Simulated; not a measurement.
# P2Zn2Sn8, a composed functional +U: a self-consistent calculation at fixed positions

Program: an electronic-structure code (development build), plane waves with its own PAW datasets. The cell is a known structure type with other elements put in, at an estimated volume. It was generated, and needn't be a real material.

## Input

Lengths are in Å, energies in eV and positions fractional. Keys for the starting density, mixing and convergence are left out.

```yaml
crystal:
  lattice:
    - [3.254472, 4.831942, 0.0]
    - [3.254472, -4.831942, 0.0]
    - [0.0, 0.0, -8.531001]
  atoms:
    - { symbol: P, position: [0.358, 0.642, 0.75] }
    - { symbol: P, position: [0.642, 0.358, 0.25] }
    - { symbol: Zn, position: [0.0, 0.0, 0.0] }
    - { symbol: Zn, position: [0.0, 0.0, 0.5] }
    - { symbol: Sn, position: [0.706, 0.766, 0.75] }
    - { symbol: Sn, position: [0.294, 0.234, 0.25] }
    - { symbol: Sn, position: [0.766, 0.706, 0.25] }
    - { symbol: Sn, position: [0.234, 0.294, 0.75] }
    - { symbol: Sn, position: [0.246, 0.754, 0.93] }
    - { symbol: Sn, position: [0.754, 0.246, 0.43] }
    - { symbol: Sn, position: [0.754, 0.246, 0.07] }
    - { symbol: Sn, position: [0.246, 0.754, 0.57] }
kpoints:
  mp_grid: { grid: [4, 4, 2], shift: [0.5, 0.5, 0.0] }
magnetization:
  spin_polarized: false
scf:
  occupations: { method: methfessel_paxton, width: 0.0496 }
  lower_state_search: "off"
hamiltonian:
  pseudopotentials: { kind: paw }
  xc: { exchange: { slater: 0.65, rpbe: 0.35 }, correlation: pbe }
  hubbard:
    projectors: all-electron-ortho-atomic
    sites: [{ species: Zn, l: d, u_eff: 9.94 }]
basis:
  ecutwfc: 420
```

## Result

- Free energy: -55089.3917 eV per cell, -4590.7826 eV per atom (its zero depends on the PAW datasets)
- Energy extrapolated to zero smearing: -55089.3921 eV per cell
- Valence electrons: 146
- k-points at the start of the run: 12
- Spin: not polarised

Electrons near each atom are the smooth valence density's integral over a sphere (radii in Å: P 1.39, Zn 1.40, Sn 1.40). The spheres may overlap, only waves up to 11 Å⁻¹ are summed, and the values aren't ionic charges.

| Atom | Electrons |
|---|---|
| P 1 | 8.61 |
| P 2 | 8.61 |
| Zn 3 | 11.59 |
| Zn 4 | 11.59 |
| Sn 5 | 12.90 |
| Sn 6 | 12.90 |
| Sn 7 | 12.90 |
| Sn 8 | 12.90 |
| Sn 9 | 12.94 |
| Sn 10 | 12.94 |
| Sn 11 | 12.94 |
| Sn 12 | 12.94 |

Eigenvalues of the Hubbard occupation matrices (for one spin):

- Zn 3 3d: 0.99 1.00 1.00 1.00 1.00
- Zn 4 3d: 0.99 1.00 1.00 1.00 1.00

Long-wave Fourier components of the smooth valence density, as its integral over the cell times exp(-iG·r), in electrons:

| h k l | d, Å | Re | Im |
|---|---|---|---|
| 0 1 0 | 5.399 | 13.7 | 0.00 |
| 1 0 0 | 5.399 | 13.7 | 0.00 |
| 1 -1 0 | 4.832 | 16.1 | 0.00 |
| 0 1 1 | 4.562 | -24.0 | 0.00 |
| 0 1 -1 | 4.562 | 24.0 | 0.00 |
| 1 0 1 | 4.562 | 24.0 | 0.00 |
| 1 0 -1 | 4.562 | -24.0 | 0.00 |
| 0 0 2 | 4.266 | -1.39 | 0.00 |
| 1 -1 1 | 4.204 | -20.2 | 0.00 |
| 1 -1 -1 | 4.204 | 20.2 | 0.00 |
| 0 1 2 | 3.347 | 24.4 | 0.00 |
| 0 1 -2 | 3.347 | 24.4 | 0.00 |
| 1 0 2 | 3.347 | 24.4 | 0.00 |
| 1 0 -2 | 3.347 | 24.4 | 0.00 |

This state isn't known to be the ground state.
